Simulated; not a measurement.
# Li2Hf2F4, r2SCAN: a self-consistent calculation at fixed positions

Program: an electronic-structure code (development build), plane waves with its own PAW datasets. The cell is a known structure type with other elements put in, at an estimated volume. It was generated, and needn't be a real material.

## Input

Lengths are in Å, energies in eV and positions fractional. Keys for the starting density, mixing and convergence are left out.

```yaml
crystal:
  lattice:
    - [0.0, 4.431833, 0.0]
    - [4.431833, 0.0, 0.0]
    - [2.215917, 2.215917, -5.113654]
  atoms:
    - { symbol: Li, position: [0.5, 0.5, 0.0] }
    - { symbol: Li, position: [0.25, 0.75, 0.5] }
    - { symbol: Hf, position: [0.0, 0.0, 0.0] }
    - { symbol: Hf, position: [0.75, 0.25, 0.5] }
    - { symbol: F, position: [0.2234, 0.2234, 0.5532] }
    - { symbol: F, position: [0.9734, 0.4734, 0.0532] }
    - { symbol: F, position: [0.5266, 0.0266, 0.9468] }
    - { symbol: F, position: [0.7766, 0.7766, 0.4468] }
kpoints:
  mp_grid: { grid: [5, 5, 4], shift: [0.0, 0.0, 0.5] }
magnetization:
  spin_polarized: false
scf:
  occupations: { method: fermi_dirac }
  lower_state_search: "off"
hamiltonian:
  pseudopotentials: { kind: paw }
  xc: r2scan
basis:
  ecutwfc: 500
```

## Result

- Free energy: -35115.9239 eV per cell, -4389.4905 eV per atom (its zero depends on the PAW datasets)
- Energy extrapolated to zero smearing: -35115.8245 eV per cell
- Valence electrons: 86
- k-points at the start of the run: 30
- Spin: not polarised

Electrons near each atom are the smooth valence density's integral over a sphere (radii in Å: Li 1.40, Hf 1.40, F 0.96). The spheres may overlap, only waves up to 11 Å⁻¹ are summed, and the values aren't ionic charges.

| Atom | Electrons |
|---|---|
| Li 1 | 2.76 |
| Li 2 | 2.76 |
| Hf 3 | 24.06 |
| Hf 4 | 24.06 |
| F 5 | 6.79 |
| F 6 | 6.79 |
| F 7 | 6.79 |
| F 8 | 6.79 |

Long-wave Fourier components of the smooth valence density, as its integral over the cell times exp(-iG·r), in electrons:

| h k l | d, Å | Re | Im |
|---|---|---|---|
| 0 1 0 | 4.066 | 20.3 | -20.3 |
| 0 1 1 | 4.066 | 20.3 | 20.3 |
| 1 0 0 | 4.066 | 20.3 | 20.3 |
| 1 0 1 | 4.066 | 20.3 | -20.3 |
| 0 1 -1 | 2.702 | 9.57 | 9.57 |
| 1 0 -1 | 2.702 | 9.57 | -9.57 |
| 0 1 2 | 2.702 | 9.57 | -9.57 |
| 1 0 2 | 2.702 | 9.57 | 9.57 |
| 1 1 0 | 2.672 | 16.4 | 0.00 |
| 1 -1 1 | 2.672 | 16.4 | 0.00 |
| 1 -1 -1 | 2.672 | 16.4 | 0.00 |
| 1 1 2 | 2.672 | 16.4 | 0.00 |
| 0 0 2 | 2.557 | 49.5 | 0.00 |
| 0 2 1 | 2.216 | 48.0 | 0.00 |

This state isn't known to be the ground state.
